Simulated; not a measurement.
# La2Se4V2O2, a composed functional: a self-consistent calculation at fixed positions

Program: an electronic-structure code (development build), plane waves with its own PAW datasets. The cell is strained, with displaced atoms. It was generated, and needn't be a real material.

## Input

Lengths are in Å, energies in eV and positions fractional. Keys for the starting density, mixing and convergence are left out.

```yaml
crystal:
  lattice:
    - [0.076752, 3.772951, 0.04015]
    - [5.751193, -1.770806, -0.1172]
    - [0.167831, -0.086612, -8.304294]
  atoms:
    - { symbol: La, position: [0.241701, 0.456237, 0.805232] }
    - { symbol: La, position: [0.744696, 0.518629, 0.191138] }
    - { symbol: Se, position: [0.951776, 0.896498, 0.795257] }
    - { symbol: Se, position: [0.058826, 0.084397, 0.195449] }
    - { symbol: Se, position: [0.607246, 0.219915, 0.529557] }
    - { symbol: Se, position: [0.327667, 0.706146, 0.463733] }
    - { symbol: V, position: [0.500235, 0.046383, 0.983258] }
    - { symbol: V, position: [0.97941, 0.982605, 0.460102] }
    - { symbol: O, position: [0.638248, 0.351124, 0.962137] }
    - { symbol: O, position: [0.34716, 0.654286, 0.078993] }
kpoints:
  mp_grid: { grid: [5, 3, 2], shift: [0.0, 0.5, 0.5] }
magnetization:
  spin_polarized: false
scf:
  occupations: { method: fermi_dirac }
  lower_state_search: "off"
hamiltonian:
  pseudopotentials: { kind: paw }
  xc:
    exchange: { pbe: { weight: 1.0, kappa: 1.23, mu: 0.2042 } }
    correlation: { pbe: { weight: 1.0, beta: 0.0552 } }
basis:
  ecutwfc: 420
```

## Result

- Free energy: -41336.4909 eV per cell, -4133.6491 eV per atom (its zero depends on the PAW datasets)
- Energy extrapolated to zero smearing: -41336.3112 eV per cell
- Valence electrons: 124
- k-points at the start of the run: 15
- Spin: not polarised

Electrons near each atom are the smooth valence density's integral over a sphere (radii in Å: La 1.40, Se 1.40, V 1.40, O 0.95). The spheres may overlap, only waves up to 11 Å⁻¹ are summed, and the values aren't ionic charges.

| Atom | Electrons |
|---|---|
| La 1 | 8.33 |
| La 2 | 8.57 |
| Se 3 | 15.13 |
| Se 4 | 15.32 |
| Se 5 | 15.20 |
| Se 6 | 15.22 |
| V 7 | 12.66 |
| V 8 | 12.51 |
| O 9 | 5.90 |
| O 10 | 5.73 |

Long-wave Fourier components of the smooth valence density, as its integral over the cell times exp(-iG·r), in electrons:

| h k l | d, Å | Re | Im |
|---|---|---|---|
| 0 0 1 | 8.299 | -2.67 | -3.47 |
| 0 1 0 | 5.783 | 22.2 | -1.90 |
| 0 1 1 | 4.830 | -5.34 | -4.35 |
| 0 1 -1 | 4.663 | -0.06 | -4.39 |
| 0 0 2 | 4.149 | 19.5 | 4.45 |
| 1 0 0 | 3.628 | 1.71 | -3.02 |
| 1 -1 0 | 3.542 | 4.80 | -4.39 |
| 0 1 2 | 3.433 | -7.46 | -0.46 |
| 1 0 -1 | 3.336 | 2.62 | 3.70 |
| 1 0 1 | 3.313 | -6.29 | -0.67 |
| 0 1 -2 | 3.313 | 12.9 | -8.08 |
| 1 -1 -1 | 3.296 | 1.14 | -1.99 |
| 1 -1 1 | 3.220 | 8.46 | -6.46 |
| 0 2 0 | 2.891 | 7.84 | -10.2 |

This state isn't known to be the ground state.
